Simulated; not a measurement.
# Zn2Te2, HSE06 with spin-orbit coupling: a self-consistent calculation at fixed positions

Program: an electronic-structure code (development build), plane waves with its own PAW datasets. The cell is strained, with displaced atoms. It was generated, and needn't be a real material.

## Input

Lengths are in Å, energies in eV and positions fractional. Keys for the starting density, mixing and convergence are left out.

```yaml
crystal:
  lattice:
    - [-3.095285, 0.041118, 3.152902]
    - [3.068166, -0.005296, 3.125783]
    - [-0.046414, 6.229855, 0.035822]
  atoms:
    - { symbol: Zn, position: [0.981692, 0.039541, 0.978903] }
    - { symbol: Zn, position: [0.491915, 0.535525, 0.51318] }
    - { symbol: Te, position: [0.017141, 0.525879, 0.271515] }
    - { symbol: Te, position: [0.464015, 0.970204, 0.740614] }
kpoints:
  mp_grid: { grid: [2, 3, 2], shift: [0, 0, 0] }
magnetization:
  noncollinear: true
  spin_orbit: true
scf:
  occupations: { method: methfessel_paxton, width: 0.0219 }
hamiltonian:
  pseudopotentials: { kind: paw_fr }
  xc: hse06
basis:
  ecutwfc: 420
```

## Result

The hybrid ran on the mesh above. Its free energy and density were then corrected to a 4×4×3 mesh, by adding the change that a PBE run showed between the two meshes.

- Free energy: -20603.1698 eV per cell, -5150.7924 eV per atom (its zero depends on the PAW datasets)
- Valence electrons: 56
- k-points at the start of the run: 8
- Spin: spinor wavefunctions, with every site's spin moment under 0.01 μB

Electrons near each atom are the smooth valence density's integral over a sphere (radii in Å: Zn 1.40, Te 1.40). The spheres may overlap, only waves up to 11 Å⁻¹ are summed, and the values aren't ionic charges.

| Atom | Electrons |
|---|---|
| Zn 1 | 11.05 |
| Zn 2 | 11.33 |
| Te 3 | 14.14 |
| Te 4 | 14.27 |

Long-wave Fourier components of the smooth valence density, as the integral over the cell of the density times exp(-iG·r), in electrons:

| h k l | d, Å | Re | Im |
|---|---|---|---|
| 0 0 1 | 6.229 | -2.76 | 2.36 |
| 1 0 0 | 4.417 | 0.19 | -3.43 |
| 0 1 0 | 4.379 | -0.11 | 4.00 |
| 1 0 1 | 3.635 | 18.6 | -19.2 |
| 0 1 -1 | 3.587 | 18.7 | -26.2 |
| 0 1 1 | 3.578 | 18.4 | 17.0 |
| 1 0 -1 | 3.572 | 16.1 | 22.5 |
| 1 1 0 | 3.139 | -1.35 | -3.97 |
| 0 0 2 | 3.115 | -2.25 | 2.29 |
| 1 -1 0 | 3.081 | -3.02 | 4.45 |
| 1 1 1 | 2.816 | 7.79 | 2.30 |
| 1 1 -1 | 2.791 | -4.49 | -1.86 |
| 1 -1 1 | 2.778 | 0.73 | 2.28 |
| 1 -1 -1 | 2.746 | 2.12 | -0.85 |

This state isn't known to be the ground state.
